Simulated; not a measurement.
# CeSi2Cr2C, PBE: a self-consistent calculation at fixed positions

Program: an electronic-structure code (development build), plane waves with its own PAW datasets. The cell matches entry 1522008 of the Crystallography Open Database, at 0.989 times its volume per atom.

## Input

Lengths are in Å, energies in eV and positions fractional. Keys for the starting density, mixing and convergence are left out.

```yaml
crystal:
  lattice:
    - [3.99863211, 0.0, 0.0]
    - [0.0, 3.99863211, 0.0]
    - [0.0, 0.0, 5.26675833]
  atoms:
    - { symbol: Ce, position: [0.0, 0.0, 0.0] }
    - { symbol: Si, position: [0.5, 0.5, 0.224] }
    - { symbol: Si, position: [0.5, 0.5, 0.776] }
    - { symbol: Cr, position: [0.0, 0.5, 0.5] }
    - { symbol: Cr, position: [0.5, 0.0, 0.5] }
    - { symbol: C, position: [0.0, 0.0, 0.5] }
kpoints:
  mp_grid: { grid: [5, 5, 4], shift: [0.5, 0.5, 0.5] }
magnetization:
  spin_polarized: true
scf:
  occupations: { method: cold, width: 0.2909 }
hamiltonian:
  pseudopotentials: { kind: paw }
  xc: pbe
basis:
  ecutwfc: 420
```

## Result

- Free energy: -14856.5917 eV per cell, -2476.0986 eV per atom (its zero depends on the PAW datasets)
- Energy extrapolated to zero smearing: -14856.5841 eV per cell
- Valence electrons: 52
- k-points at the start of the run: 12
- Spin: collinear, with every site's spin moment under 0.01 μB

Electrons near each atom are the smooth valence density's integral over a sphere (radii in Å: Ce 1.40, Si 1.40, Cr 1.40, C 1.06). The spheres may overlap, only waves up to 11 Å⁻¹ are summed, and the values aren't ionic charges.

| Atom | Electrons |
|---|---|
| Ce 1 | 9.44 |
| Si 2 | 3.73 |
| Si 3 | 3.73 |
| Cr 4 | 14.06 |
| Cr 5 | 14.06 |
| C 6 | 3.92 |

Long-wave Fourier components of the smooth valence density, as its integral over the cell times exp(-iG·r), in electrons:

| h k l | d, Å | Re | Im |
|---|---|---|---|
| 0 0 1 | 5.267 | -18.2 | 0.00 |
| 0 1 0 | 3.999 | 5.78 | 0.00 |
| 1 0 0 | 3.999 | 5.78 | 0.00 |
| 0 1 1 | 3.185 | 2.14 | 0.00 |
| 0 1 -1 | 3.185 | 2.14 | 0.00 |
| 1 0 1 | 3.185 | 2.14 | 0.00 |
| 1 0 -1 | 3.185 | 2.14 | 0.00 |
| 1 1 0 | 2.828 | -9.99 | 0.00 |
| 1 -1 0 | 2.828 | -9.99 | 0.00 |
| 0 0 2 | 2.633 | 21.2 | 0.00 |
| 1 1 1 | 2.491 | 17.6 | 0.00 |
| 1 1 -1 | 2.491 | 17.6 | 0.00 |
| 1 -1 1 | 2.491 | 17.6 | 0.00 |
| 1 -1 -1 | 2.491 | 17.6 | 0.00 |

This state isn't known to be the ground state. An open f shell has many self-consistent states, and a run often ends in a higher one.
